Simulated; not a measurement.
# B2Cu4Mg2Se8, r2SCAN: a self-consistent calculation at fixed positions

Program: an electronic-structure code (development build), plane waves with its own PAW datasets. The cell is a known structure type with other elements put in, at an estimated volume. It was generated, and needn't be a real material.

## Input

Lengths are in Å, energies in eV and positions fractional. Keys for the starting density, mixing and convergence are left out.

```yaml
crystal:
  lattice:
    - [7.787753, 0.0, 0.0]
    - [0.0, 6.655772, 0.0]
    - [0.0, 0.0, 6.371798]
  atoms:
    - { symbol: B, position: [0.0, 0.3233, 0.0018] }
    - { symbol: B, position: [0.5, 0.6767, 0.5018] }
    - { symbol: Cu, position: [0.25326, 0.17867, 0.4933] }
    - { symbol: Cu, position: [0.24674, 0.82133, 0.9933] }
    - { symbol: Cu, position: [0.74674, 0.17867, 0.4933] }
    - { symbol: Cu, position: [0.75326, 0.82133, 0.9933] }
    - { symbol: Mg, position: [0.0, 0.6538, 0.505] }
    - { symbol: Mg, position: [0.5, 0.3462, 0.005] }
    - { symbol: Se, position: [0.23096, 0.16073, 0.12308] }
    - { symbol: Se, position: [0.26904, 0.83927, 0.62308] }
    - { symbol: Se, position: [0.76904, 0.16073, 0.12308] }
    - { symbol: Se, position: [0.73096, 0.83927, 0.62308] }
    - { symbol: Se, position: [0.0, 0.30609, 0.65144] }
    - { symbol: Se, position: [0.5, 0.69391, 0.15144] }
    - { symbol: Se, position: [0.0, 0.64227, 0.1092] }
    - { symbol: Se, position: [0.5, 0.35773, 0.6092] }
kpoints:
  mp_grid: { grid: [3, 3, 3], shift: [0.5, 0.5, 0.5] }
magnetization:
  spin_polarized: false
scf:
  occupations: { method: fermi_dirac }
  lower_state_search: "off"
hamiltonian:
  pseudopotentials: { kind: paw }
  xc: r2scan
basis:
  ecutwfc: 500
```

## Result

- Free energy: -74522.6026 eV per cell, -4657.6627 eV per atom (its zero depends on the PAW datasets)
- Energy extrapolated to zero smearing: -74522.4614 eV per cell
- Valence electrons: 230
- k-points at the start of the run: 8
- Spin: not polarised

Electrons near each atom are the smooth valence density's integral over a sphere (radii in Å: B 1.15, Cu 1.40, Mg 1.40, Se 1.40). The spheres may overlap, only waves up to 11 Å⁻¹ are summed, and the values aren't ionic charges.

| Atom | Electrons |
|---|---|
| B 1 | 2.46 |
| B 2 | 2.46 |
| Cu 3 | 18.65 |
| Cu 4 | 18.65 |
| Cu 5 | 18.65 |
| Cu 6 | 18.65 |
| Mg 7 | 9.08 |
| Mg 8 | 9.08 |
| Se 9 | 15.17 |
| Se 10 | 15.17 |
| Se 11 | 15.17 |
| Se 12 | 15.17 |
| Se 13 | 15.20 |
| Se 14 | 15.20 |
| Se 15 | 15.16 |
| Se 16 | 15.16 |

Long-wave Fourier components of the smooth valence density, as its integral over the cell times exp(-iG·r), in electrons:

| h k l | d, Å | Re | Im |
|---|---|---|---|
| 0 1 0 | 6.656 | 21.2 | 0.00 |
| 1 1 0 | 5.060 | 0.00 | 1.39 |
| 1 -1 0 | 5.060 | 0.00 | -1.39 |
| 1 0 1 | 4.931 | -1.27 | 0.92 |
| 1 0 -1 | 4.931 | -1.27 | -0.92 |
| 0 1 1 | 4.603 | -0.99 | 41.5 |
| 0 1 -1 | 4.603 | 0.99 | 41.5 |
| 1 1 1 | 3.962 | 3.09 | 0.40 |
| 1 1 -1 | 3.962 | 3.09 | -0.40 |
| 1 -1 1 | 3.962 | 3.09 | 0.40 |
| 1 -1 -1 | 3.962 | 3.09 | -0.40 |
| 2 0 0 | 3.894 | -43.8 | 0.00 |
| 2 1 0 | 3.361 | -82.9 | 0.00 |
| 2 -1 0 | 3.361 | -82.9 | 0.00 |

This state isn't known to be the ground state.
